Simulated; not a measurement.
# Tl2Al2F8, BLYP: a self-consistent calculation at fixed positions

Program: an electronic-structure code (development build), plane waves with its own PAW datasets. The cell is strained, with displaced atoms. It was generated, and needn't be a real material.

## Input

Lengths are in Å, energies in eV and positions fractional. Keys for the starting density, mixing and convergence are left out.

```yaml
crystal:
  lattice:
    - [7.072368, 0.000854, -0.119481]
    - [0.000427, 3.531267, -0.007991]
    - [3.43101, -0.01364, 6.227646]
  atoms:
    - { symbol: Tl, position: [0.016705, 0.031653, 0.975956] }
    - { symbol: Tl, position: [0.497664, 0.989975, 0.984664] }
    - { symbol: Al, position: [0.018275, 0.476237, 0.470498] }
    - { symbol: Al, position: [0.490304, 0.50904, 0.503247] }
    - { symbol: F, position: [0.983898, 0.994497, 0.517336] }
    - { symbol: F, position: [0.485395, 0.010318, 0.513458] }
    - { symbol: F, position: [0.254484, 0.494541, 0.515369] }
    - { symbol: F, position: [0.743675, 0.53172, 0.487001] }
    - { symbol: F, position: [0.135865, 0.544458, 0.193418] }
    - { symbol: F, position: [0.664934, 0.513305, 0.185916] }
    - { symbol: F, position: [0.338185, 0.494158, 0.806263] }
    - { symbol: F, position: [0.848331, 0.502657, 0.804918] }
kpoints:
  mp_grid: { grid: [3, 5, 3], shift: [0.0, 0.0, 0.0] }
magnetization:
  spin_polarized: false
scf:
  occupations: { method: fermi_dirac }
  lower_state_search: "off"
hamiltonian:
  pseudopotentials: { kind: paw }
  xc: blyp
basis:
  ecutwfc: 420
```

## Result

- Free energy: -30524.3478 eV per cell, -2543.6956 eV per atom (its zero depends on the PAW datasets)
- Energy extrapolated to zero smearing: -30524.3478 eV per cell
- Valence electrons: 88
- k-points at the start of the run: 23
- Spin: not polarised

Electrons near each atom are the smooth valence density's integral over a sphere (radii in Å: Tl 1.40, Al 1.40, F 0.96). The spheres may overlap, only waves up to 11 Å⁻¹ are summed, and the values aren't ionic charges.

| Atom | Electrons |
|---|---|
| Tl 1 | 11.18 |
| Tl 2 | 11.15 |
| Al 3 | 4.14 |
| Al 4 | 5.22 |
| F 5 | 6.84 |
| F 6 | 6.86 |
| F 7 | 6.88 |
| F 8 | 6.83 |
| F 9 | 6.77 |
| F 10 | 6.70 |
| F 11 | 6.75 |
| F 12 | 6.70 |

Long-wave Fourier components of the smooth valence density, as its integral over the cell times exp(-iG·r), in electrons:

| h k l | d, Å | Re | Im |
|---|---|---|---|
| 0 0 1 | 6.285 | 1.14 | 3.95 |
| 1 0 0 | 6.252 | 0.79 | -0.96 |
| 1 0 1 | 6.075 | 2.85 | -0.90 |
| 1 0 -1 | 3.659 | -1.27 | -0.52 |
| 1 0 2 | 3.552 | -2.73 | -0.37 |
| 2 0 1 | 3.535 | -9.00 | -1.89 |
| 0 1 0 | 3.531 | -8.84 | 1.66 |
| 0 0 2 | 3.142 | 20.2 | 0.86 |
| 2 0 0 | 3.126 | 7.16 | 0.56 |
| 0 1 -1 | 3.084 | 4.62 | -3.41 |
| 1 1 0 | 3.078 | -1.71 | -1.66 |
| 0 1 1 | 3.073 | 9.11 | 1.46 |
| 1 -1 0 | 3.072 | 0.26 | -0.75 |
| 1 -1 1 | 3.056 | -4.54 | 2.36 |

This state isn't known to be the ground state.
